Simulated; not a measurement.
# I2O4Sr2Bi2, PBE: a self-consistent calculation at fixed positions

Program: an electronic-structure code (development build), plane waves with its own PAW datasets. The cell is a slab in vacuum. It was generated, and needn't be a real material.

## Input

Lengths are in Å, energies in eV and positions fractional. Keys for the starting density, mixing and convergence are left out.

```yaml
crystal:
  lattice:
    - [5.703433, 0.0, 0.0]
    - [-0.017338, 7.337205, 0.0]
    - [0.0, 0.0, 21.39031356]
  atoms:
    - { symbol: I, position: [0.774122, 0.57626, 0.43345732] }
    - { symbol: I, position: [0.261723, 0.746108, 0.56679563] }
    - { symbol: O, position: [0.034398, 0.065608, 0.44228444] }
    - { symbol: O, position: [0.515659, 0.241933, 0.56410416] }
    - { symbol: O, position: [0.973518, 0.266874, 0.56517612] }
    - { symbol: O, position: [0.484809, 0.073994, 0.43591435] }
    - { symbol: Sr, position: [0.725718, 0.027481, 0.52425952] }
    - { symbol: Sr, position: [0.283223, 0.307835, 0.48102471] }
    - { symbol: Bi, position: [0.767722, 0.429672, 0.60262387] }
    - { symbol: Bi, position: [0.233685, 0.900539, 0.39737613] }
kpoints:
  mp_grid: { grid: [3, 3, 1], shift: [0.5, 0.0, 0.0] }
magnetization:
  spin_polarized: false
scf:
  occupations: { method: fermi_dirac }
  lower_state_search: "off"
hamiltonian:
  pseudopotentials: { kind: paw }
  xc: pbe
efield:
  axis: 3
  dipole_correction: true
basis:
  ecutwfc: 420
```

## Result

- Free energy: -49180.7610 eV per cell, -4918.0761 eV per atom (its zero depends on the PAW datasets)
- Energy extrapolated to zero smearing: -49180.7605 eV per cell
- Valence electrons: 108
- k-points at the start of the run: 5
- Spin: not polarised

Electrons near each atom are the smooth valence density's integral over a sphere (radii in Å: I 1.40, O 0.95, Sr 1.40, Bi 1.40). The spheres may overlap, only waves up to 11 Å⁻¹ are summed, and the values aren't ionic charges.

| Atom | Electrons |
|---|---|
| I 1 | 15.10 |
| I 2 | 15.10 |
| O 3 | 5.70 |
| O 4 | 5.68 |
| O 5 | 5.74 |
| O 6 | 5.65 |
| Sr 7 | 8.25 |
| Sr 8 | 8.20 |
| Bi 9 | 13.05 |
| Bi 10 | 12.99 |

Long-wave Fourier components of the smooth valence density, as its integral over the cell times exp(-iG·r), in electrons:

| h k l | d, Å | Re | Im |
|---|---|---|---|
| 0 0 1 | 21.390 | -95.9 | 0.60 |
| 0 0 2 | 10.695 | 64.1 | -1.01 |
| 0 1 0 | 7.337 | 0.33 | -1.37 |
| 0 0 3 | 7.130 | -24.5 | 1.10 |
| 0 1 1 | 6.940 | 5.42 | -7.88 |
| 0 1 -1 | 6.940 | -7.42 | 12.7 |
| 0 1 2 | 6.050 | -6.92 | 10.3 |
| 0 1 -2 | 6.050 | 12.3 | -20.1 |
| 1 0 0 | 5.703 | 0.66 | -0.33 |
| 1 0 1 | 5.511 | -5.66 | -0.67 |
| 1 0 -1 | 5.511 | 5.28 | 1.34 |
| 0 0 4 | 5.348 | -10.4 | -0.85 |
| 0 1 3 | 5.113 | 3.54 | -4.86 |
| 0 1 -3 | 5.113 | -12.6 | 20.2 |

This state isn't known to be the ground state.
